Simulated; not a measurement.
# Ba2Ti2O6, r2SCAN: a self-consistent calculation at fixed positions

Program: an electronic-structure code (development build), plane waves with its own PAW datasets. The cell matches entry 2100859 of the Crystallography Open Database, at 1.026 times its volume per atom.

## Input

Lengths are in Å, energies in eV and positions fractional. Keys for the starting density, mixing and convergence are left out.

```yaml
crystal:
  lattice:
    - [4.0340644, 4.0340644, 0.0]
    - [0.0, 4.0340644, 4.05242031]
    - [4.0340644, 0.0, 4.05242031]
  atoms:
    - { symbol: Ba, position: [0.0, 0.0, 0.0] }
    - { symbol: Ba, position: [0.5, 0.5, 0.5] }
    - { symbol: Ti, position: [0.255, 0.245, 0.245] }
    - { symbol: Ti, position: [0.755, 0.745, 0.745] }
    - { symbol: O, position: [0.4905, 0.0095, 0.0095] }
    - { symbol: O, position: [0.9905, 0.5095, 0.5095] }
    - { symbol: O, position: [0.4915, 0.5085, 0.0085] }
    - { symbol: O, position: [0.9915, 0.0085, 0.5085] }
    - { symbol: O, position: [0.4915, 0.0085, 0.5085] }
    - { symbol: O, position: [0.9915, 0.5085, 0.0085] }
kpoints:
  mp_grid: { grid: [4, 4, 4], shift: [0.0, 0.5, 0.5] }
magnetization:
  spin_polarized: false
scf:
  occupations: { method: gaussian, width: 0.0732 }
hamiltonian:
  pseudopotentials: { kind: paw }
  xc: r2scan
basis:
  ecutwfc: 500
```

## Result

- Free energy: -20367.5520 eV per cell, -2036.7552 eV per atom (its zero depends on the PAW datasets)
- Energy extrapolated to zero smearing: -20367.5520 eV per cell
- Valence electrons: 80
- k-points at the start of the run: 11
- Spin: not polarised

Electrons near each atom are the smooth valence density's integral over a sphere (radii in Å: Ba 1.40, Ti 1.40, O 0.95). The spheres may overlap, only waves up to 11 Å⁻¹ are summed, and the values aren't ionic charges.

| Atom | Electrons |
|---|---|
| Ba 1 | 7.42 |
| Ba 2 | 7.42 |
| Ti 3 | 11.54 |
| Ti 4 | 11.54 |
| O 5 | 5.73 |
| O 6 | 5.73 |
| O 7 | 5.72 |
| O 8 | 5.72 |
| O 9 | 5.72 |
| O 10 | 5.72 |

Long-wave Fourier components of the smooth valence density, as its integral over the cell times exp(-iG·r), in electrons:

| h k l | d, Å | Re | Im |
|---|---|---|---|
| 0 1 1 | 4.052 | -17.0 | -0.14 |
| 1 0 1 | 4.034 | -17.0 | 0.00 |
| 1 1 0 | 4.034 | -17.0 | 0.00 |
| 1 0 -1 | 2.859 | 11.1 | -1.96 |
| 1 1 2 | 2.859 | 11.1 | 1.96 |
| 1 2 1 | 2.859 | 11.1 | 1.96 |
| 1 -1 0 | 2.859 | 11.1 | -1.96 |
| 0 1 -1 | 2.853 | 11.1 | 0.00 |
| 2 1 1 | 2.853 | 11.1 | 0.00 |
| 0 0 2 | 2.333 | 14.3 | -3.21 |
| 0 2 0 | 2.333 | 14.3 | -3.21 |
| 2 0 0 | 2.333 | 14.3 | 3.21 |
| 2 2 2 | 2.333 | 14.3 | -3.21 |
| 0 2 2 | 2.026 | 29.7 | -2.95 |

This state isn't known to be the ground state.
